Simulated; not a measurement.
# Ge2Ca4, PBE: a self-consistent calculation at fixed positions

Program: an electronic-structure code (development build), plane waves with its own PAW datasets. The cell is strained, with displaced atoms. It was generated, and needn't be a real material.

## Input

Lengths are in Å, energies in eV and positions fractional. Keys for the starting density, mixing and convergence are left out.

```yaml
crystal:
  lattice:
    - [2.726138, 4.544322, 0.015177]
    - [-2.738877, 4.551677, -0.041398]
    - [0.07367, -0.019713, 6.954749]
  atoms:
    - { symbol: Ge, position: [0.347493, 0.334236, 0.271541] }
    - { symbol: Ge, position: [0.680004, 0.6393, 0.769311] }
    - { symbol: Ca, position: [0.984525, 0.027471, 0.032459] }
    - { symbol: Ca, position: [0.992479, 0.017447, 0.530971] }
    - { symbol: Ca, position: [0.326046, 0.344081, 0.789564] }
    - { symbol: Ca, position: [0.626051, 0.688036, 0.310202] }
kpoints:
  mp_grid: { grid: [4, 4, 3], shift: [0.0, 0.5, 0.0] }
magnetization:
  spin_polarized: false
scf:
  occupations: { method: fermi_dirac }
  lower_state_search: "off"
hamiltonian:
  pseudopotentials: { kind: paw }
  xc: pbe
basis:
  ecutwfc: 420
```

## Result

- Free energy: -15860.4176 eV per cell, -2643.4029 eV per atom (its zero depends on the PAW datasets)
- Energy extrapolated to zero smearing: -15860.4017 eV per cell
- Valence electrons: 68
- k-points at the start of the run: 24
- Spin: not polarised

Electrons near each atom are the smooth valence density's integral over a sphere (radii in Å: Ge 1.40, Ca 1.40). The spheres may overlap, only waves up to 11 Å⁻¹ are summed, and the values aren't ionic charges.

| Atom | Electrons |
|---|---|
| Ge 1 | 12.78 |
| Ge 2 | 12.79 |
| Ca 3 | 8.38 |
| Ca 4 | 8.40 |
| Ca 5 | 8.44 |
| Ca 6 | 8.46 |

Long-wave Fourier components of the smooth valence density, as its integral over the cell times exp(-iG·r), in electrons:

| h k l | d, Å | Re | Im |
|---|---|---|---|
| 0 0 1 | 6.954 | -1.27 | 0.29 |
| 0 1 0 | 4.689 | -5.96 | -2.52 |
| 1 0 0 | 4.678 | -5.80 | 0.79 |
| 1 1 0 | 4.548 | -1.67 | -1.30 |
| 0 1 -1 | 3.926 | 6.75 | 1.10 |
| 1 0 1 | 3.909 | -7.47 | 2.54 |
| 1 0 -1 | 3.855 | 9.91 | -3.44 |
| 0 1 1 | 3.851 | -7.02 | -4.57 |
| 1 1 -1 | 3.816 | -8.26 | 1.86 |
| 1 1 1 | 3.796 | 8.67 | 0.23 |
| 0 0 2 | 3.477 | -18.9 | 7.76 |
| 0 1 -2 | 2.821 | 25.4 | 9.27 |
| 1 0 2 | 2.811 | 23.4 | -8.88 |
| 1 0 -2 | 2.771 | 23.2 | 11.3 |

This state isn't known to be the ground state.
